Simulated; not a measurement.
# F6VHf, r2SCAN: a self-consistent calculation at fixed positions

Program: an electronic-structure code (development build), plane waves with its own PAW datasets. The cell is a slab in vacuum. It was generated, and needn't be a real material.

## Input

Lengths are in Å, energies in eV and positions fractional. Keys for the starting density, mixing and convergence are left out.

```yaml
crystal:
  lattice:
    - [5.532843, 0.0, 0.0]
    - [-2.55041, 4.92229, 0.0]
    - [0.0, 0.0, 12.447405]
  atoms:
    - { symbol: F, position: [0.035429, 0.405714, 0.2262] }
    - { symbol: F, position: [0.722487, 0.812973, 0.039019] }
    - { symbol: F, position: [0.032035, 0.997434, 0.23455] }
    - { symbol: F, position: [0.717342, 0.292242, 0.045349] }
    - { symbol: F, position: [0.215544, 0.285667, 0.047546] }
    - { symbol: F, position: [0.537627, 0.966538, 0.230433] }
    - { symbol: V, position: [0.20107, 0.804859, 0.317212] }
    - { symbol: Hf, position: [0.866908, 0.115736, 0.133308] }
kpoints:
  mp_grid: { grid: [4, 4, 1], shift: [0.0, 0.5, 0.0] }
magnetization:
  spin_polarized: false
scf:
  occupations: { method: fermi_dirac, width: 0.0209 }
  lower_state_search: "off"
hamiltonian:
  pseudopotentials: { kind: paw }
  xc: r2scan
basis:
  ecutwfc: 500
```

## Result

- Free energy: -23510.8243 eV per cell, -2938.8530 eV per atom (its zero depends on the PAW datasets)
- Energy extrapolated to zero smearing: -23510.8057 eV per cell
- Valence electrons: 81
- k-points at the start of the run: 8
- Spin: not polarised

Electrons near each atom are the smooth valence density's integral over a sphere (radii in Å: F 0.96, V 1.40, Hf 1.40). The spheres may overlap, only waves up to 11 Å⁻¹ are summed, and the values aren't ionic charges.

| Atom | Electrons |
|---|---|
| F 1 | 6.85 |
| F 2 | 6.77 |
| F 3 | 6.88 |
| F 4 | 6.77 |
| F 5 | 6.71 |
| F 6 | 6.78 |
| V 7 | 11.77 |
| Hf 8 | 25.33 |

Long-wave Fourier components of the smooth valence density, as its integral over the cell times exp(-iG·r), in electrons:

| h k l | d, Å | Re | Im |
|---|---|---|---|
| 0 0 1 | 12.447 | 34.9 | -56.1 |
| 0 0 2 | 6.224 | -12.0 | -30.1 |
| 0 1 0 | 4.922 | 26.4 | -13.5 |
| 1 0 0 | 4.913 | 22.8 | 11.3 |
| 1 -1 0 | 4.732 | -6.45 | 24.5 |
| 0 1 1 | 4.577 | 2.98 | -41.6 |
| 0 1 -1 | 4.577 | 15.0 | 2.06 |
| 1 0 1 | 4.570 | 11.0 | 1.14 |
| 1 0 -1 | 4.570 | 4.96 | 39.7 |
| 1 -1 1 | 4.423 | 24.7 | 30.0 |
| 1 -1 -1 | 4.423 | -8.71 | 10.8 |
| 0 0 3 | 4.149 | -1.10 | -5.32 |
| 0 1 2 | 3.861 | -35.3 | -20.3 |
| 0 1 -2 | 3.861 | 13.3 | 5.15 |

This state isn't known to be the ground state.
